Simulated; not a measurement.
# Ca4Se4, PBE: a self-consistent calculation at fixed positions

Program: an electronic-structure code (development build), plane waves with its own PAW datasets. The cell is strained, with displaced atoms. It was generated, and needn't be a real material.

## Input

Lengths are in Å, energies in eV and positions fractional. Keys for the starting density, mixing and convergence are left out.

```yaml
crystal:
  lattice:
    - [-2.960472, 2.968738, 5.928465]
    - [2.968122, -2.969607, 5.932724]
    - [2.963286, 2.968162, 0.001695]
  atoms:
    - { symbol: Ca, position: [0.998035, 0.014703, 0.981065] }
    - { symbol: Ca, position: [0.007157, 0.498171, 0.469617] }
    - { symbol: Ca, position: [0.492882, 0.992772, 0.519086] }
    - { symbol: Ca, position: [0.506088, 0.502195, 0.992122] }
    - { symbol: Se, position: [0.243601, 0.268308, 0.988343] }
    - { symbol: Se, position: [0.251425, 0.760058, 0.516167] }
    - { symbol: Se, position: [0.749734, 0.253142, 0.511911] }
    - { symbol: Se, position: [0.749498, 0.755625, 0.011792] }
kpoints:
  mp_grid: { grid: [3, 3, 4], shift: [0.0, 0.5, 0.0] }
magnetization:
  spin_polarized: false
scf:
  occupations: { method: fermi_dirac }
  lower_state_search: "off"
hamiltonian:
  pseudopotentials: { kind: paw }
  xc: pbe
basis:
  ecutwfc: 420
```

## Result

- Free energy: -29159.8310 eV per cell, -3644.9789 eV per atom (its zero depends on the PAW datasets)
- Energy extrapolated to zero smearing: -29159.8310 eV per cell
- Valence electrons: 104
- k-points at the start of the run: 19
- Spin: not polarised

Electrons near each atom are the smooth valence density's integral over a sphere (radii in Å: Ca 1.40, Se 1.40). The spheres may overlap, only waves up to 11 Å⁻¹ are summed, and the values aren't ionic charges.

| Atom | Electrons |
|---|---|
| Ca 1 | 8.41 |
| Ca 2 | 8.43 |
| Ca 3 | 8.42 |
| Ca 4 | 8.41 |
| Se 5 | 15.17 |
| Se 6 | 15.17 |
| Se 7 | 15.17 |
| Se 8 | 15.16 |

Long-wave Fourier components of the smooth valence density, as its integral over the cell times exp(-iG·r), in electrons:

| h k l | d, Å | Re | Im |
|---|---|---|---|
| 0 1 0 | 6.854 | -0.58 | -0.30 |
| 1 0 0 | 6.847 | 0.40 | -0.31 |
| 1 1 0 | 5.931 | 0.00 | -1.32 |
| 1 -1 0 | 4.196 | -0.18 | 2.52 |
| 0 0 1 | 4.194 | 0.15 | 3.01 |
| 1 0 1 | 3.579 | 2.70 | -0.64 |
| 0 1 -1 | 3.579 | -3.11 | -2.95 |
| 1 2 0 | 3.578 | 2.66 | -1.98 |
| 0 1 1 | 3.576 | -0.14 | 1.75 |
| 2 1 0 | 3.575 | -0.76 | 1.55 |
| 1 0 -1 | 3.574 | -1.47 | 2.38 |
| 0 2 0 | 3.427 | -22.4 | 4.94 |
| 1 1 1 | 3.426 | -22.5 | 5.49 |
| 2 0 0 | 3.424 | -22.8 | -1.19 |

This state isn't known to be the ground state.
